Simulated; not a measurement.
# Pd3RhAu4I4, PBE: a self-consistent calculation at fixed positions

Program: an electronic-structure code (development build), plane waves with its own PAW datasets. The cell is a crystal's, with a point defect. It was generated, and needn't be a real material.

## Input

Lengths are in Å, energies in eV and positions fractional. Keys for the starting density, mixing and convergence are left out.

```yaml
crystal:
  lattice:
    - [6.962423, -0.039596, 0.066211]
    - [-0.041281, 7.37304, 0.030416]
    - [-1.871283, 0.038786, 6.502412]
  atoms:
    - { symbol: Pd, position: [0.679549, 0.131587, 0.986419], spin: 1.0 }
    - { symbol: Pd, position: [0.347718, 0.62506, 0.512251], spin: 1.0 }
    - { symbol: Rh, position: [0.324309, 0.862481, 0.009908], spin: 1.0 }
    - { symbol: Pd, position: [0.675017, 0.368789, 0.497004], spin: 1.0 }
    - { symbol: Au, position: [0.456806, 0.146038, 0.244212] }
    - { symbol: Au, position: [0.547561, 0.638073, 0.261325] }
    - { symbol: Au, position: [0.533222, 0.866847, 0.763673] }
    - { symbol: Au, position: [0.468706, 0.366972, 0.725443] }
    - { symbol: I, position: [0.181696, 0.08532, 0.403601] }
    - { symbol: I, position: [0.813916, 0.59531, 0.110126] }
    - { symbol: I, position: [0.829787, 0.90625, 0.603394] }
    - { symbol: I, position: [0.176174, 0.414272, 0.897541] }
kpoints:
  mp_grid: { grid: [3, 3, 3], shift: [0.0, 0.5, 0.5] }
magnetization:
  spin_polarized: true
scf:
  occupations: { method: fermi_dirac, width: 0.0177 }
hamiltonian:
  pseudopotentials: { kind: paw }
  xc: pbe
basis:
  ecutwfc: 420
```

## Result

- Free energy: -109962.4055 eV per cell, -9163.5338 eV per atom (its zero depends on the PAW datasets)
- Energy extrapolated to zero smearing: -109962.4008 eV per cell
- Valence electrons: 215
- k-points at the start of the run: 14
- Spin: collinear

Electrons near each atom are the smooth valence density's integral over a sphere (radii in Å: Pd 1.40, Rh 1.40, Au 1.40, I 1.40). The spheres may overlap, only waves up to 11 Å⁻¹ are summed, and the values aren't ionic charges. The spin moments are the program's own, from other spheres that don't overlap.

| Atom | Electrons | Spin moment, μB |
|---|---|---|
| Pd 1 | 17.15 | 0.01 |
| Pd 2 | 17.33 | 0.01 |
| Rh 3 | 16.01 | 0.10 |
| Pd 4 | 17.31 | 0.00 |
| Au 5 | 17.95 | 0.01 |
| Au 6 | 18.13 | 0.00 |
| Au 7 | 17.99 | 0.01 |
| Au 8 | 18.07 | 0.00 |
| I 9 | 15.10 | 0.00 |
| I 10 | 15.17 | 0.00 |
| I 11 | 15.06 | 0.00 |
| I 12 | 15.04 | 0.00 |

Long-wave Fourier components of the smooth valence density, as its integral over the cell times exp(-iG·r), in electrons:

| h k l | d, Å | Re | Im |
|---|---|---|---|
| 0 1 0 | 7.372 | -2.21 | 0.13 |
| 1 0 0 | 6.709 | -71.0 | 2.85 |
| 0 0 1 | 6.520 | -3.51 | 1.19 |
| 1 0 -1 | 5.462 | 2.98 | 0.84 |
| 1 -1 0 | 4.983 | 3.28 | -1.28 |
| 1 1 0 | 4.941 | 3.78 | -1.22 |
| 0 1 1 | 4.905 | 7.61 | 2.21 |
| 0 1 -1 | 4.863 | 6.58 | 0.88 |
| 1 -1 -1 | 4.419 | -2.70 | 6.98 |
| 1 1 -1 | 4.359 | -1.17 | -1.55 |
| 1 0 1 | 4.154 | 3.62 | 0.56 |
| 0 2 0 | 3.686 | 7.38 | -0.66 |
| 1 1 1 | 3.619 | -63.5 | 4.23 |
| 1 -1 1 | 3.619 | -66.3 | 0.47 |

This state isn't known to be the ground state.
